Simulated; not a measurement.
# Hg2Sm2CsSe6, PBE: a self-consistent calculation at fixed positions

Program: an electronic-structure code (development build), plane waves with its own PAW datasets. The cell is a crystal's, with a point defect. It was generated, and needn't be a real material.

## Input

Lengths are in Å, energies in eV and positions fractional. Keys for the starting density, mixing and convergence are left out.

```yaml
crystal:
  lattice:
    - [4.165711, 0.119659, -0.201288]
    - [1.861782, -8.270383, -0.045004]
    - [0.522069, 0.078109, -11.123596]
  atoms:
    - { symbol: Hg, position: [0.487501, 0.061412, 0.746854] }
    - { symbol: Hg, position: [0.582481, 0.908727, 0.254189] }
    - { symbol: Sm, position: [0.03564, 0.039587, 0.010786] }
    - { symbol: Sm, position: [0.9781, 0.023969, 0.497438] }
    - { symbol: Cs, position: [0.218805, 0.493867, 0.273115] }
    - { symbol: Se, position: [0.442922, 0.24893, 0.942934] }
    - { symbol: Se, position: [0.651109, 0.763361, 0.455744] }
    - { symbol: Se, position: [0.602314, 0.724967, 0.066153] }
    - { symbol: Se, position: [0.382643, 0.234607, 0.546878] }
    - { symbol: Se, position: [0.03479, 0.909069, 0.754214] }
    - { symbol: Se, position: [0.929621, 0.094921, 0.265131] }
kpoints:
  mp_grid: { grid: [5, 2, 2], shift: [0.5, 0.5, 0.0] }
magnetization:
  spin_polarized: false
scf:
  occupations: { method: fermi_dirac }
  lower_state_search: "off"
hamiltonian:
  pseudopotentials: { kind: paw }
  xc: pbe
basis:
  ecutwfc: 420
```

## Result

- Free energy: -82601.7965 eV per cell, -7509.2542 eV per atom (its zero depends on the PAW datasets)
- Energy extrapolated to zero smearing: -82601.0207 eV per cell
- Valence electrons: 177
- k-points at the start of the run: 10
- Spin: not polarised

Electrons near each atom are the smooth valence density's integral over a sphere (radii in Å: Hg 1.40, Sm 1.40, Cs 1.40, Se 1.40). The spheres may overlap, only waves up to 11 Å⁻¹ are summed, and the values aren't ionic charges.

| Atom | Electrons |
|---|---|
| Hg 1 | 18.79 |
| Hg 2 | 18.79 |
| Sm 3 | 13.64 |
| Sm 4 | 13.76 |
| Cs 5 | 6.69 |
| Se 6 | 15.03 |
| Se 7 | 15.00 |
| Se 8 | 14.87 |
| Se 9 | 15.04 |
| Se 10 | 15.17 |
| Se 11 | 15.30 |

Long-wave Fourier components of the smooth valence density, as its integral over the cell times exp(-iG·r), in electrons:

| h k l | d, Å | Re | Im |
|---|---|---|---|
| 0 0 1 | 11.085 | -4.19 | -9.75 |
| 0 1 0 | 8.320 | 79.1 | -3.32 |
| 0 1 -1 | 6.686 | -24.6 | -9.40 |
| 0 1 1 | 6.623 | 13.7 | 7.47 |
| 0 0 2 | 5.543 | 1.48 | 2.55 |
| 0 1 -2 | 4.633 | -25.8 | -9.55 |
| 0 1 2 | 4.592 | -17.3 | -6.29 |
| 0 2 0 | 4.160 | 1.99 | -9.88 |
| 1 0 0 | 4.076 | -21.0 | 8.41 |
| 1 1 0 | 3.974 | -16.3 | 8.30 |
| 1 0 1 | 3.950 | 17.3 | -6.45 |
| 0 2 -1 | 3.907 | -1.75 | -4.38 |
| 0 2 1 | 3.882 | -0.67 | -3.89 |
| 1 1 1 | 3.850 | -11.9 | -4.76 |

This state isn't known to be the ground state.
